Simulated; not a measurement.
# RbVO3, r2SCAN: a self-consistent calculation at fixed positions

Program: an electronic-structure code (development build), plane waves with its own PAW datasets. The cell is a known structure type with other elements put in, then strained and with its atoms displaced. It was generated, and needn't be a real material.

## Input

Lengths are in Å, energies in eV and positions fractional. Keys for the starting density, mixing and convergence are left out.

```yaml
crystal:
  lattice:
    - [-4.111278, 0.047248, 0.099506]
    - [-0.038633, -2.941854, 3.072553]
    - [-0.107552, 2.91465, 3.045543]
  atoms:
    - { symbol: Rb, position: [0.988914, 0.971773, 0.999921] }
    - { symbol: V, position: [0.491324, 0.562014, 0.462312] }
    - { symbol: O, position: [0.980636, 0.479121, 0.444883] }
    - { symbol: O, position: [0.549013, 0.95883, 0.481648] }
    - { symbol: O, position: [0.464025, 0.452144, 0.976956] }
kpoints:
  mp_grid: { grid: [5, 4, 4], shift: [0.5, 0.5, 0.0] }
magnetization:
  spin_polarized: false
scf:
  occupations: { method: gaussian, width: 0.0181 }
  lower_state_search: "off"
hamiltonian:
  pseudopotentials: { kind: paw }
  xc: r2scan
basis:
  ecutwfc: 500
```

## Result

- Free energy: -7902.5464 eV per cell, -1580.5093 eV per atom (its zero depends on the PAW datasets)
- Energy extrapolated to zero smearing: -7902.5464 eV per cell
- Valence electrons: 40
- k-points at the start of the run: 40
- Spin: not polarised

Electrons near each atom are the smooth valence density's integral over a sphere (radii in Å: Rb 1.40, V 1.40, O 0.95). The spheres may overlap, only waves up to 11 Å⁻¹ are summed, and the values aren't ionic charges.

| Atom | Electrons |
|---|---|
| Rb 1 | 7.54 |
| V 2 | 12.57 |
| O 3 | 5.55 |
| O 4 | 5.63 |
| O 5 | 5.52 |

Long-wave Fourier components of the smooth valence density, as its integral over the cell times exp(-iG·r), in electrons:

| h k l | d, Å | Re | Im |
|---|---|---|---|
| 0 1 0 | 4.249 | -8.50 | 3.90 |
| 0 0 1 | 4.207 | -8.47 | -3.90 |
| 1 0 0 | 4.107 | -8.67 | 0.93 |
| 0 1 1 | 3.056 | 8.01 | -2.09 |
| 1 0 1 | 3.015 | 8.08 | -1.92 |
| 1 1 0 | 2.978 | 6.66 | -0.41 |
| 1 -1 0 | 2.929 | 7.48 | 5.10 |
| 0 1 -1 | 2.928 | 6.00 | -6.28 |
| 1 0 -1 | 2.868 | 6.95 | -2.34 |
| 1 1 1 | 2.510 | 6.20 | 6.45 |
| 1 -1 1 | 2.411 | 8.25 | -4.80 |
| 1 -1 -1 | 2.397 | 6.23 | -6.20 |
| 1 1 -1 | 2.358 | 7.75 | 4.82 |
| 0 2 0 | 2.125 | 14.8 | 0.80 |

This state isn't known to be the ground state.
